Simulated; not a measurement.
# NiSnF6, r2SCAN: a self-consistent calculation at fixed positions

Program: an electronic-structure code (development build), plane waves with its own PAW datasets. The cell is strained, with displaced atoms. It was generated, and needn't be a real material.

## Input

Lengths are in Å, energies in eV and positions fractional. Keys for the starting density, mixing and convergence are left out.

```yaml
crystal:
  lattice:
    - [2.543852, 4.413152, 0.034375]
    - [-2.607971, 4.450171, -0.004747]
    - [-2.551762, 1.510959, 4.582489]
  atoms:
    - { symbol: Ni, position: [0.522527, 0.005055, 0.497314] }
    - { symbol: Sn, position: [0.981037, 0.007643, 0.005739] }
    - { symbol: F, position: [0.42737, 0.552778, 0.233818] }
    - { symbol: F, position: [0.99872, 0.189272, 0.236055] }
    - { symbol: F, position: [0.814547, 0.790384, 0.222101] }
    - { symbol: F, position: [0.575001, 0.432708, 0.761957] }
    - { symbol: F, position: [0.956347, 0.828153, 0.765558] }
    - { symbol: F, position: [0.196259, 0.230929, 0.72509] }
kpoints:
  mp_grid: { grid: [4, 5, 4], shift: [0.0, 0.5, 0.0] }
magnetization:
  spin_polarized: true
scf:
  occupations: { method: fermi_dirac }
hamiltonian:
  pseudopotentials: { kind: paw }
  xc: r2scan
basis:
  ecutwfc: 500
```

## Result

- Free energy: -16742.3465 eV per cell, -2092.7933 eV per atom (its zero depends on the PAW datasets)
- Energy extrapolated to zero smearing: -16742.3465 eV per cell
- Valence electrons: 74
- k-points at the start of the run: 42
- Spin: collinear
- Total spin moment of the cell: about 2.0 μB

Electrons near each atom are the smooth valence density's integral over a sphere (radii in Å: Ni 1.38, Sn 1.40, F 0.96). The spheres may overlap, only waves up to 11 Å⁻¹ are summed, and the values aren't ionic charges. The spin moments are the program's own, from other spheres that don't overlap.

| Atom | Electrons | Spin moment, μB |
|---|---|---|
| Ni 1 | 16.45 | 1.77 |
| Sn 2 | 13.40 | 0.00 |
| F 3 | 6.71 | 0.04 |
| F 4 | 6.76 | 0.02 |
| F 5 | 6.87 | 0.02 |
| F 6 | 6.76 | 0.02 |
| F 7 | 6.75 | 0.04 |
| F 8 | 6.70 | 0.04 |

Long-wave Fourier components of the smooth valence density, as the integral over the cell of the density times exp(-iG·r), in electrons:

| h k l | d, Å | Re | Im |
|---|---|---|---|
| 0 0 1 | 4.597 | -2.52 | -0.56 |
| 0 1 1 | 4.250 | -0.01 | 1.50 |
| 1 0 0 | 4.234 | 0.69 | 4.96 |
| 1 1 0 | 4.210 | 0.83 | 5.15 |
| 0 1 0 | 3.775 | 19.8 | -1.89 |
| 1 1 1 | 3.739 | 20.8 | -2.35 |
| 1 0 -1 | 3.697 | 19.4 | 1.71 |
| 1 0 1 | 2.742 | 23.9 | 0.21 |
| 0 1 2 | 2.720 | 22.5 | -0.23 |
| 1 1 -1 | 2.712 | 24.5 | 0.79 |
| 1 2 1 | 2.579 | 6.42 | -2.43 |
| 1 -1 -1 | 2.575 | 6.55 | -1.46 |
| 2 1 0 | 2.547 | 3.85 | -1.31 |
| 0 1 -1 | 2.359 | -9.68 | 2.05 |

This state isn't known to be the ground state.
